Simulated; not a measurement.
# Au2EuSi2, PBE: a self-consistent calculation at fixed positions

Program: an electronic-structure code (development build), plane waves with its own PAW datasets. The cell matches entry 1510396 of the Crystallography Open Database, at 1.005 times its volume per atom.

## Input

Lengths are in Å, energies in eV and positions fractional. Keys for the starting density, mixing and convergence are left out.

```yaml
crystal:
  lattice:
    - [0.0, 4.359225, 0.0]
    - [4.359225, 0.0, 0.0]
    - [2.179612, 2.179612, -5.063392]
  atoms:
    - { symbol: Au, position: [0.75, 0.25, 0.5] }
    - { symbol: Au, position: [0.25, 0.75, 0.5] }
    - { symbol: Eu, position: [0.0, 0.0, 0.0] }
    - { symbol: Si, position: [0.39, 0.39, 0.22] }
    - { symbol: Si, position: [0.61, 0.61, 0.78] }
kpoints:
  mp_grid: { grid: [5, 5, 4], shift: [0.5, 0.5, 0.0] }
magnetization:
  spin_polarized: false
scf:
  occupations: { method: fermi_dirac }
  lower_state_search: "off"
hamiltonian:
  pseudopotentials: { kind: paw }
  xc: pbe
basis:
  ecutwfc: 420
```

## Result

- Free energy: -36333.0860 eV per cell, -7266.6172 eV per atom (its zero depends on the PAW datasets)
- Energy extrapolated to zero smearing: -36332.6485 eV per cell
- Valence electrons: 63
- k-points at the start of the run: 33
- Spin: not polarised

Electrons near each atom are the smooth valence density's integral over a sphere (radii in Å: Au 1.40, Eu 1.40, Si 1.40). The spheres may overlap, only waves up to 11 Å⁻¹ are summed, and the values aren't ionic charges.

| Atom | Electrons |
|---|---|
| Au 1 | 17.97 |
| Au 2 | 17.97 |
| Eu 3 | 14.71 |
| Si 4 | 3.56 |
| Si 5 | 3.56 |

Long-wave Fourier components of the smooth valence density, as its integral over the cell times exp(-iG·r), in electrons:

| h k l | d, Å | Re | Im |
|---|---|---|---|
| 0 0 1 | 5.063 | -17.2 | 0.00 |
| 0 1 0 | 4.004 | 8.87 | 0.00 |
| 1 0 0 | 4.004 | 8.87 | 0.00 |
| 0 1 1 | 4.004 | 8.87 | 0.00 |
| 1 0 1 | 4.004 | 8.87 | 0.00 |
| 1 -1 0 | 3.082 | -11.9 | 0.00 |
| 1 1 1 | 3.082 | -11.9 | 0.00 |
| 0 1 -1 | 2.669 | 9.16 | 0.00 |
| 1 0 -1 | 2.669 | 9.16 | 0.00 |
| 0 1 2 | 2.669 | 9.16 | 0.00 |
| 1 0 2 | 2.669 | 9.16 | 0.00 |
| 1 -1 1 | 2.633 | 29.3 | 0.00 |
| 1 -1 -1 | 2.633 | 29.3 | 0.00 |
| 1 1 0 | 2.633 | 29.3 | 0.00 |

This state isn't known to be the ground state.
